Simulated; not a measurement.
# S2Si2Zr2Sr2Fe2O4, RPBE: a self-consistent calculation at fixed positions

Program: an electronic-structure code (development build), plane waves with its own PAW datasets. The cell is a stack of two films. It was generated, and needn't be a real material.

## Input

Lengths are in Å, energies in eV and positions fractional. Keys for the starting density, mixing and convergence are left out.

```yaml
crystal:
  lattice:
    - [3.855188, -0.003524, 0.012354]
    - [0.003282, -3.598841, -0.019562]
    - [0.054457, 0.092569, 16.864074]
  atoms:
    - { symbol: S, position: [0.035897, 0.445063, 0.229817] }
    - { symbol: S, position: [0.488867, 0.941925, 0.101937] }
    - { symbol: Si, position: [0.016712, 0.016839, 0.399335] }
    - { symbol: Si, position: [0.498786, 0.42632, 0.401193] }
    - { symbol: Zr, position: [0.030829, 0.463135, 0.057532] }
    - { symbol: Zr, position: [0.549405, 0.963924, 0.282928] }
    - { symbol: Sr, position: [0.440843, 0.619479, 0.541437] }
    - { symbol: Sr, position: [0.468478, 0.568449, 0.798289] }
    - { symbol: Fe, position: [0.979994, 0.178668, 0.674851] }
    - { symbol: Fe, position: [0.036606, 0.102632, 0.924561] }
    - { symbol: O, position: [0.482724, 0.165062, 0.685805] }
    - { symbol: O, position: [0.511829, 0.17673, 0.925211] }
    - { symbol: O, position: [0.026275, 0.138899, 0.548184] }
    - { symbol: O, position: [0.986325, 0.075936, 0.797072] }
kpoints:
  mp_grid: { grid: [5, 5, 1], shift: [0.0, 0.5, 0.5] }
magnetization:
  spin_polarized: false
scf:
  occupations: { method: methfessel_paxton, width: 0.1528 }
  lower_state_search: "off"
hamiltonian:
  pseudopotentials: { kind: paw }
  xc: rpbe
total_charge: 2
basis:
  ecutwfc: 420
```

## Result

- Free energy: -29843.3663 eV per cell, -2131.6690 eV per atom (its zero depends on the PAW datasets)
- Energy extrapolated to zero smearing: -29843.3639 eV per cell
- Valence electrons: 118
- k-points at the start of the run: 13
- Spin: not polarised

Electrons near each atom are the smooth valence density's integral over a sphere (radii in Å: S 1.32, Si 1.40, Zr 1.40, Sr 1.40, Fe 1.40, O 0.95). The spheres may overlap, only waves up to 11 Å⁻¹ are summed, and the values aren't ionic charges.

| Atom | Electrons |
|---|---|
| S 1 | 5.27 |
| S 2 | 5.31 |
| Si 3 | 3.18 |
| Si 4 | 3.55 |
| Zr 5 | 9.72 |
| Zr 6 | 9.90 |
| Sr 7 | 8.19 |
| Sr 8 | 8.08 |
| Fe 9 | 15.62 |
| Fe 10 | 15.71 |
| O 11 | 5.58 |
| O 12 | 5.53 |
| O 13 | 5.53 |
| O 14 | 5.55 |

Long-wave Fourier components of the smooth valence density, as its integral over the cell times exp(-iG·r), in electrons:

| h k l | d, Å | Re | Im |
|---|---|---|---|
| 0 0 1 | 16.863 | 7.13 | 19.3 |
| 0 0 2 | 8.431 | -3.66 | -1.72 |
| 0 0 3 | 5.621 | 11.2 | 11.1 |
| 0 0 4 | 4.216 | 2.47 | 2.06 |
| 1 0 0 | 3.855 | 13.6 | -5.74 |
| 1 0 1 | 3.763 | 11.3 | 10.3 |
| 1 0 -1 | 3.753 | 6.57 | -14.4 |
| 0 1 0 | 3.599 | 18.4 | -28.0 |
| 0 1 -1 | 3.527 | -16.7 | -12.7 |
| 1 0 2 | 3.515 | 7.01 | -12.2 |
| 0 1 1 | 3.512 | 21.6 | 4.65 |
| 1 0 -2 | 3.498 | 7.45 | -0.18 |
| 0 0 5 | 3.373 | -21.9 | 0.05 |
| 0 1 -2 | 3.323 | -2.49 | -6.91 |

This state isn't known to be the ground state.
